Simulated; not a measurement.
# CoN6C6H3, PBE: a self-consistent calculation at fixed positions

Program: an electronic-structure code (development build), plane waves with its own PAW datasets. The cell is strained, with displaced atoms. It was generated, and needn't be a real material.

## Input

Lengths are in Å, energies in eV and positions fractional. Keys for the starting density, mixing and convergence are left out.

```yaml
crystal:
  lattice:
    - [6.377704, -0.134366, -0.059915]
    - [-3.305216, 5.455575, 0.06525]
    - [-0.053438, 0.036348, 5.770245]
  atoms:
    - { symbol: Co, position: [0.001227, 0.992835, 0.998222] }
    - { symbol: "N", position: [0.373064, 0.994321, 0.325873] }
    - { symbol: "N", position: [0.9964, 0.373807, 0.319232] }
    - { symbol: "N", position: [0.624667, 0.625011, 0.319339] }
    - { symbol: "N", position: [0.002748, 0.627435, 0.672898] }
    - { symbol: "N", position: [0.618702, 0.999978, 0.677255] }
    - { symbol: "N", position: [0.374809, 0.372579, 0.675831] }
    - { symbol: C, position: [0.242436, 0.002215, 0.198408] }
    - { symbol: C, position: [0.998777, 0.24135, 0.186355] }
    - { symbol: C, position: [0.759074, 0.754933, 0.191464] }
    - { symbol: C, position: [0.995789, 0.757333, 0.807674] }
    - { symbol: C, position: [0.761845, 0.004153, 0.808702] }
    - { symbol: C, position: [0.232059, 0.239894, 0.805606] }
    - { symbol: H, position: [0.497048, 0.994221, 0.500295] }
    - { symbol: H, position: [0.998641, 0.498624, 0.501904] }
    - { symbol: H, position: [0.503785, 0.503582, 0.498552] }
kpoints:
  mp_grid: { grid: [4, 4, 3], shift: [0.5, 0.0, 0.5] }
magnetization:
  spin_polarized: false
scf:
  occupations: { method: fermi_dirac }
  lower_state_search: "off"
hamiltonian:
  pseudopotentials: { kind: paw }
  xc: pbe
basis:
  ecutwfc: 420
```

## Result

- Free energy: -8978.0021 eV per cell, -561.1251 eV per atom (its zero depends on the PAW datasets)
- Energy extrapolated to zero smearing: -8978.0021 eV per cell
- Valence electrons: 74
- k-points at the start of the run: 24
- Spin: not polarised

Electrons near each atom are the smooth valence density's integral over a sphere (radii in Å: Co 1.39, N 1.02, C 1.06, H 0.66). The spheres may overlap, only waves up to 11 Å⁻¹ are summed, and the values aren't ionic charges.

| Atom | Electrons |
|---|---|
| Co 1 | 18.47 |
| N 2 | 5.51 |
| N 3 | 5.38 |
| N 4 | 5.57 |
| N 5 | 5.38 |
| N 6 | 5.40 |
| N 7 | 5.47 |
| C 8 | 4.79 |
| C 9 | 4.59 |
| C 10 | 4.93 |
| C 11 | 4.61 |
| C 12 | 4.60 |
| C 13 | 4.79 |
| H 14 | 0.73 |
| H 15 | 0.66 |
| H 16 | 0.70 |

Long-wave Fourier components of the smooth valence density, as the integral over the cell of the density times exp(-iG·r), in electrons:

| h k l | d, Å | Re | Im |
|---|---|---|---|
| 0 0 1 | 5.769 | 8.31 | 0.07 |
| 1 -1 0 | 5.589 | 18.1 | -0.88 |
| 1 0 0 | 5.385 | 18.2 | -0.15 |
| 0 1 0 | 5.384 | 18.1 | 0.74 |
| 1 -1 -1 | 4.060 | 18.8 | -0.47 |
| 1 -1 1 | 3.970 | 18.5 | -0.13 |
| 0 1 1 | 3.961 | 18.4 | 0.79 |
| 1 0 -1 | 3.955 | 18.4 | 0.05 |
| 1 0 1 | 3.918 | 18.7 | 0.49 |
| 0 1 -1 | 3.913 | 17.8 | 0.06 |
| 2 -1 0 | 3.186 | -1.21 | -0.70 |
| 1 -2 0 | 3.186 | -2.20 | -1.21 |
| 1 1 0 | 3.072 | -1.41 | -0.02 |
| 0 0 2 | 2.885 | -7.76 | 0.00 |

This state isn't known to be the ground state. Spin polarisation was switched off, and a magnetic state may lie much lower.
